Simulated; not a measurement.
# As8La6, r2SCAN: a self-consistent calculation at fixed positions

Program: an electronic-structure code (development build), plane waves with its own PAW datasets. The cell is a known structure type with other elements put in, at an estimated volume. It was generated, and needn't be a real material.

## Input

Lengths are in Å, energies in eV and positions fractional. Keys for the starting density, mixing and convergence are left out.

```yaml
crystal:
  lattice:
    - [-7.521217, 0.0, 3.025719]
    - [0.0, 0.0, 6.051438]
    - [0.0, 9.06702, 3.025719]
  atoms:
    - { symbol: As, position: [0.8284, 0.8438, 0.9942] }
    - { symbol: As, position: [0.1716, 0.6664, 0.0058] }
    - { symbol: As, position: [0.6716, 0.9222, 0.4942] }
    - { symbol: As, position: [0.3284, 0.088, 0.5058] }
    - { symbol: As, position: [0.3278, 0.3978, 0.841] }
    - { symbol: As, position: [0.6722, 0.5666, 0.159] }
    - { symbol: As, position: [0.1722, 0.9756, 0.341] }
    - { symbol: As, position: [0.8278, 0.4888, 0.659] }
    - { symbol: La, position: [0.0, 0.25, 0.0] }
    - { symbol: La, position: [0.5, 0.5, 0.5] }
    - { symbol: La, position: [0.496, 0.1418, 0.165] }
    - { symbol: La, position: [0.504, 0.8028, 0.835] }
    - { symbol: La, position: [0.004, 0.8878, 0.665] }
    - { symbol: La, position: [0.996, 0.5568, 0.335] }
kpoints:
  mp_grid: { grid: [3, 4, 2], shift: [0.5, 0.0, 0.0] }
magnetization:
  spin_polarized: false
scf:
  occupations: { method: fermi_dirac }
  lower_state_search: "off"
hamiltonian:
  pseudopotentials: { kind: paw }
  xc: r2scan
basis:
  ecutwfc: 500
```

## Result

- Free energy: -76522.1156 eV per cell, -5465.8654 eV per atom (its zero depends on the PAW datasets)
- Energy extrapolated to zero smearing: -76521.9433 eV per cell
- Valence electrons: 186
- k-points at the start of the run: 14
- Spin: not polarised

Electrons near each atom are the smooth valence density's integral over a sphere (radii in Å: As 1.40, La 1.40). The spheres may overlap, only waves up to 11 Å⁻¹ are summed, and the values aren't ionic charges.

| Atom | Electrons |
|---|---|
| As 1 | 14.13 |
| As 2 | 14.13 |
| As 3 | 14.13 |
| As 4 | 14.13 |
| As 5 | 14.11 |
| As 6 | 14.11 |
| As 7 | 14.11 |
| As 8 | 14.11 |
| La 9 | 8.13 |
| La 10 | 8.13 |
| La 11 | 8.13 |
| La 12 | 8.13 |
| La 13 | 8.13 |
| La 14 | 8.13 |

Long-wave Fourier components of the smooth valence density, as its integral over the cell times exp(-iG·r), in electrons:

| h k l | d, Å | Re | Im |
|---|---|---|---|
| 1 0 1 | 5.789 | 11.3 | 0.00 |
| 1 0 -1 | 5.789 | 11.3 | 0.00 |
| 0 1 0 | 5.363 | -0.96 | 21.2 |
| 0 1 1 | 5.363 | -21.2 | -0.95 |
| 1 1 0 | 5.363 | -21.2 | -0.96 |
| 1 1 1 | 5.363 | -0.96 | 21.2 |
| 0 0 2 | 4.534 | 29.2 | 0.00 |
| 0 1 2 | 4.114 | 21.8 | 23.9 |
| 0 1 -1 | 4.114 | -24.0 | 21.8 |
| 1 1 2 | 4.114 | -23.9 | 21.8 |
| 1 1 -1 | 4.114 | 21.8 | 24.0 |
| 1 0 2 | 3.883 | 33.9 | 0.00 |
| 1 0 -2 | 3.883 | -33.9 | 0.00 |
| 1 -1 0 | 3.776 | 17.2 | -20.6 |

This state isn't known to be the ground state.
